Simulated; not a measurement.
# Eu2Se8K2P2, PBE: a self-consistent calculation at fixed positions

Program: an electronic-structure code (development build), plane waves with its own PAW datasets. The cell is strained, with displaced atoms. It was generated, and needn't be a real material.

## Input

Lengths are in Å, energies in eV and positions fractional. Keys for the starting density, mixing and convergence are left out.

```yaml
crystal:
  lattice:
    - [6.73758, 0.054479, 0.028308]
    - [0.055316, 7.119987, 0.013953]
    - [-2.66662, -0.004556, 8.672554]
  atoms:
    - { symbol: Eu, position: [0.727056, 0.249094, 0.555247] }
    - { symbol: Eu, position: [0.268339, 0.734414, 0.44287] }
    - { symbol: Se, position: [0.118364, 0.234998, 0.848928] }
    - { symbol: Se, position: [0.908015, 0.738539, 0.163469] }
    - { symbol: Se, position: [0.134453, 0.243808, 0.433729] }
    - { symbol: Se, position: [0.872453, 0.757816, 0.556945] }
    - { symbol: Se, position: [0.493424, 0.968409, 0.253763] }
    - { symbol: Se, position: [0.500648, 0.504395, 0.751425] }
    - { symbol: Se, position: [0.480861, 0.985305, 0.733153] }
    - { symbol: Se, position: [0.498603, 0.463023, 0.263749] }
    - { symbol: K, position: [0.776601, 0.256872, 0.069341] }
    - { symbol: K, position: [0.237338, 0.754204, 0.951424] }
    - { symbol: P, position: [0.285469, 0.236489, 0.68891] }
    - { symbol: P, position: [0.714329, 0.726081, 0.292475] }
kpoints:
  mp_grid: { grid: [3, 3, 2], shift: [0.5, 0.5, 0.5] }
magnetization:
  spin_polarized: false
scf:
  occupations: { method: fermi_dirac }
  lower_state_search: "off"
hamiltonian:
  pseudopotentials: { kind: paw }
  xc: pbe
basis:
  ecutwfc: 420
```

## Result

- Free energy: -65871.4616 eV per cell, -4705.1044 eV per atom (its zero depends on the PAW datasets)
- Energy extrapolated to zero smearing: -65870.5199 eV per cell
- Valence electrons: 190
- k-points at the start of the run: 9
- Spin: not polarised

Electrons near each atom are the smooth valence density's integral over a sphere (radii in Å: Eu 1.40, Se 1.40, K 1.40, P 1.39). The spheres may overlap, only waves up to 11 Å⁻¹ are summed, and the values aren't ionic charges.

| Atom | Electrons |
|---|---|
| Eu 1 | 14.66 |
| Eu 2 | 14.69 |
| Se 3 | 15.23 |
| Se 4 | 15.37 |
| Se 5 | 15.06 |
| Se 6 | 15.00 |
| Se 7 | 15.12 |
| Se 8 | 15.00 |
| Se 9 | 15.16 |
| Se 10 | 15.04 |
| K 11 | 7.81 |
| K 12 | 7.82 |
| P 13 | 5.16 |
| P 14 | 5.20 |

Long-wave Fourier components of the smooth valence density, as its integral over the cell times exp(-iG·r), in electrons:

| h k l | d, Å | Re | Im |
|---|---|---|---|
| 0 0 1 | 8.684 | -31.4 | -2.79 |
| 0 1 0 | 7.119 | -0.12 | 1.24 |
| 1 0 0 | 6.448 | -19.2 | -4.92 |
| 1 0 -1 | 6.090 | -7.37 | 1.04 |
| 0 1 1 | 5.516 | 21.2 | 2.83 |
| 0 1 -1 | 5.495 | -22.3 | -3.47 |
| 1 1 0 | 4.818 | -1.90 | -2.83 |
| 1 -1 0 | 4.741 | 4.20 | -3.76 |
| 1 1 -1 | 4.657 | -11.6 | -4.15 |
| 1 -1 -1 | 4.599 | 8.72 | -3.44 |
| 1 0 1 | 4.580 | 11.2 | -3.39 |
| 0 0 2 | 4.342 | -19.8 | 0.75 |
| 1 0 -2 | 4.211 | 6.94 | 1.40 |
| 1 1 1 | 3.876 | 10.1 | -2.93 |

This state isn't known to be the ground state.
